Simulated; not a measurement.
# WCu2Se4, r2SCAN: a self-consistent calculation at fixed positions

Program: an electronic-structure code (development build), plane waves with its own PAW datasets. The cell is disordered. It was generated, and needn't be a real material.

## Input

Lengths are in Å, energies in eV and positions fractional. Keys for the starting density, mixing and convergence are left out.

```yaml
crystal:
  lattice:
    - [5.63916, 0.412181, -0.071422]
    - [-0.631375, 6.29827, 0.483113]
    - [-0.784672, 0.181112, 5.266449]
  atoms:
    - { symbol: W, position: [0.311002, 0.795749, 0.724024] }
    - { symbol: Cu, position: [0.129215, 0.580177, 0.223197] }
    - { symbol: Cu, position: [0.757611, 0.480326, 0.774858] }
    - { symbol: Se, position: [0.506169, 0.223168, 0.387689] }
    - { symbol: Se, position: [0.771575, 0.01776, 0.949797] }
    - { symbol: Se, position: [0.002511, 0.154485, 0.406487] }
    - { symbol: Se, position: [0.212052, 0.244016, 0.903152] }
kpoints:
  mp_grid: { grid: [3, 3, 4], shift: [0.5, 0.5, 0.0] }
magnetization:
  spin_polarized: false
scf:
  occupations: { method: fermi_dirac }
  lower_state_search: "off"
hamiltonian:
  pseudopotentials: { kind: paw }
  xc: r2scan
basis:
  ecutwfc: 500
```

## Result

- Free energy: -45561.6795 eV per cell, -6508.8114 eV per atom (its zero depends on the PAW datasets)
- Energy extrapolated to zero smearing: -45561.5365 eV per cell
- Valence electrons: 116
- k-points at the start of the run: 19
- Spin: not polarised

Electrons near each atom are the smooth valence density's integral over a sphere (radii in Å: W 1.40, Cu 1.40, Se 1.40). The spheres may overlap, only waves up to 11 Å⁻¹ are summed, and the values aren't ionic charges.

| Atom | Electrons |
|---|---|
| W 1 | 11.71 |
| Cu 2 | 17.99 |
| Cu 3 | 17.93 |
| Se 4 | 14.70 |
| Se 5 | 14.69 |
| Se 6 | 14.75 |
| Se 7 | 14.71 |

Long-wave Fourier components of the smooth valence density, as its integral over the cell times exp(-iG·r), in electrons:

| h k l | d, Å | Re | Im |
|---|---|---|---|
| 0 1 0 | 6.299 | -4.24 | -24.4 |
| 1 0 0 | 5.584 | 13.7 | -5.06 |
| 0 0 1 | 5.223 | 6.25 | 6.33 |
| 0 1 1 | 4.283 | -6.18 | 5.74 |
| 1 -1 0 | 4.197 | -10.3 | 3.12 |
| 1 1 0 | 4.161 | 0.88 | 4.57 |
| 1 0 -1 | 4.148 | 21.5 | 14.0 |
| 0 1 -1 | 3.801 | 4.47 | 6.40 |
| 1 -1 -1 | 3.640 | -7.30 | 4.23 |
| 1 0 1 | 3.550 | -10.2 | -6.36 |
| 1 1 -1 | 3.312 | -46.7 | 5.19 |
| 1 1 1 | 3.200 | 22.3 | 11.0 |
| 0 2 0 | 3.150 | 1.16 | -22.1 |
| 1 -1 1 | 2.996 | 15.1 | 19.4 |

This state isn't known to be the ground state.
